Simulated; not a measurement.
# Cl4V2, PBE +U: a self-consistent calculation at fixed positions

Program: an electronic-structure code (development build), plane waves with its own PAW datasets. The cell is a known structure type with other elements put in, at an estimated volume. It was generated, and needn't be a real material.

## Input

Lengths are in Å, energies in eV and positions fractional. Keys for the starting density, mixing and convergence are left out.

```yaml
crystal:
  lattice:
    - [1.82232494, 3.15636031, 0.0]
    - [-1.82232494, 3.15636031, 5.93294121]
    - [3.64464987, 0.0, 5.93294121]
  atoms:
    - { symbol: Cl, position: [0.385, 0.2817, 0.9483] }
    - { symbol: Cl, position: [0.885, 0.7817, 0.4483] }
    - { symbol: Cl, position: [0.115, 0.2183, 0.5517] }
    - { symbol: Cl, position: [0.615, 0.7183, 0.0517] }
    - { symbol: V, position: [0.0, 0.0, 0.0], spin: 2.0 }
    - { symbol: V, position: [0.5, 0.5, 0.5], spin: -2.0 }
kpoints:
  mp_grid: { grid: [5, 3, 3], shift: [0.5, 0.0, 0.0] }
magnetization:
  spin_polarized: true
scf:
  occupations: { method: fermi_dirac }
hamiltonian:
  pseudopotentials: { kind: paw }
  xc: pbe
  hubbard:
    projectors: all-electron-ortho-atomic
    sites: [{ species: V, l: d, u_eff: 3.18 }]
basis:
  ecutwfc: 420
```

## Result

- Free energy: -10147.6960 eV per cell, -1691.2827 eV per atom (its zero depends on the PAW datasets)
- Energy extrapolated to zero smearing: -10147.6960 eV per cell
- Valence electrons: 54
- k-points at the start of the run: 23
- Spin: collinear
- Total spin moment of the cell: about 0.0 μB

Electrons near each atom are the smooth valence density's integral over a sphere (radii in Å: Cl 1.28, V 1.40). The spheres may overlap, only waves up to 11 Å⁻¹ are summed, and the values aren't ionic charges. The spin moments are the program's own, from other spheres that don't overlap.

| Atom | Electrons | Spin moment, μB |
|---|---|---|
| Cl 1 | 6.29 | 0.00 |
| Cl 2 | 6.29 | 0.00 |
| Cl 3 | 6.29 | 0.00 |
| Cl 4 | 6.29 | 0.00 |
| V 5 | 11.91 | 2.50 |
| V 6 | 11.91 | -2.50 |

Long-wave Fourier components of the smooth valence density, as its integral over the cell times exp(-iG·r), in electrons:

| h k l | d, Å | Re | Im |
|---|---|---|---|
| 0 1 1 | 5.933 | 25.4 | 0.00 |
| 1 0 1 | 3.156 | 9.70 | 0.00 |
| 1 1 0 | 3.156 | 9.70 | 0.00 |
| 0 1 -1 | 3.156 | 9.70 | 0.00 |
| 0 2 2 | 2.966 | 3.34 | 0.00 |
| 1 -1 0 | 2.787 | 25.8 | 0.00 |
| 1 2 1 | 2.787 | 25.8 | 0.00 |
| 1 0 -1 | 2.787 | 4.20 | 0.00 |
| 1 1 2 | 2.787 | 4.20 | 0.00 |
| 0 2 0 | 2.787 | 4.22 | 0.00 |
| 0 0 2 | 2.787 | 25.8 | 0.00 |
| 1 -2 -1 | 2.162 | 17.8 | 0.00 |
| 1 3 2 | 2.162 | 17.8 | 0.00 |
| 1 -1 -2 | 2.162 | 14.4 | 0.00 |

This state isn't known to be the ground state.
